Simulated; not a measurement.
# K2NaAlF6, ωPBEh: a self-consistent calculation at fixed positions

Program: an electronic-structure code (development build), plane waves with its own PAW datasets. The cell is strained, with displaced atoms. It was generated, and needn't be a real material.

## Input

Lengths are in Å, energies in eV and positions fractional. Keys for the starting density, mixing and convergence are left out.

```yaml
crystal:
  lattice:
    - [0.102652, 4.196143, 4.130373]
    - [4.176557, 0.14884, 4.084186]
    - [4.188164, 4.161563, 0.137232]
  atoms:
    - { symbol: K, position: [0.281689, 0.232519, 0.239359] }
    - { symbol: K, position: [0.761909, 0.775972, 0.730205] }
    - { symbol: Na, position: [0.506884, 0.484253, 0.488644] }
    - { symbol: Al, position: [0.001317, 0.005127, 0.010291] }
    - { symbol: F, position: [0.767364, 0.250177, 0.21966] }
    - { symbol: F, position: [0.219086, 0.790019, 0.20649] }
    - { symbol: F, position: [0.233909, 0.753519, 0.770203] }
    - { symbol: F, position: [0.803247, 0.228843, 0.778339] }
    - { symbol: F, position: [0.271995, 0.181701, 0.767787] }
    - { symbol: F, position: [0.791, 0.737141, 0.237687] }
kpoints:
  mp_grid: { grid: [2, 2, 2], shift: [0, 0, 0] }
magnetization:
  spin_polarized: false
scf:
  occupations: { method: fermi_dirac }
hamiltonian:
  pseudopotentials: { kind: paw }
  xc: wpbeh
basis:
  ecutwfc: 420
```

## Result

The hybrid ran on the mesh above. Its free energy and density were then corrected to a 4×4×4 mesh, by adding the change that a PBE run showed between the two meshes.

- Free energy: -9970.8243 eV per cell, -997.0824 eV per atom (its zero depends on the PAW datasets)
- Valence electrons: 72
- k-points at the start of the run: 8
- Spin: not polarised

Electrons near each atom are the smooth valence density's integral over a sphere (radii in Å: K 1.40, Na 1.40, Al 1.40, F 0.96). The spheres may overlap, only waves up to 11 Å⁻¹ are summed, and the values aren't ionic charges.

| Atom | Electrons |
|---|---|
| K 1 | 7.82 |
| K 2 | 7.83 |
| Na 3 | 8.57 |
| Al 4 | 4.33 |
| F 5 | 6.79 |
| F 6 | 6.83 |
| F 7 | 6.76 |
| F 8 | 6.80 |
| F 9 | 6.80 |
| F 10 | 6.77 |

Long-wave Fourier components of the smooth valence density, as the integral over the cell of the density times exp(-iG·r), in electrons:

| h k l | d, Å | Re | Im |
|---|---|---|---|
| 1 1 1 | 4.873 | -0.50 | -1.23 |
| 1 0 0 | 4.715 | -1.75 | 0.00 |
| 0 0 1 | 4.658 | -0.64 | -0.42 |
| 0 1 0 | 4.643 | 0.20 | -0.36 |
| 0 1 1 | 4.129 | 8.03 | 2.85 |
| 1 0 1 | 4.100 | 9.58 | -1.44 |
| 1 1 0 | 4.035 | 8.62 | -0.10 |
| 1 1 2 | 2.950 | 7.52 | 1.58 |
| 2 1 1 | 2.942 | 7.79 | 1.73 |
| 1 2 1 | 2.917 | 6.28 | -4.13 |
| 1 -1 0 | 2.871 | 5.44 | -6.69 |
| 1 0 -1 | 2.856 | 5.96 | -1.93 |
| 0 1 -1 | 2.814 | 6.99 | -3.17 |
| 1 2 2 | 2.527 | -1.44 | -1.67 |

This state isn't known to be the ground state.
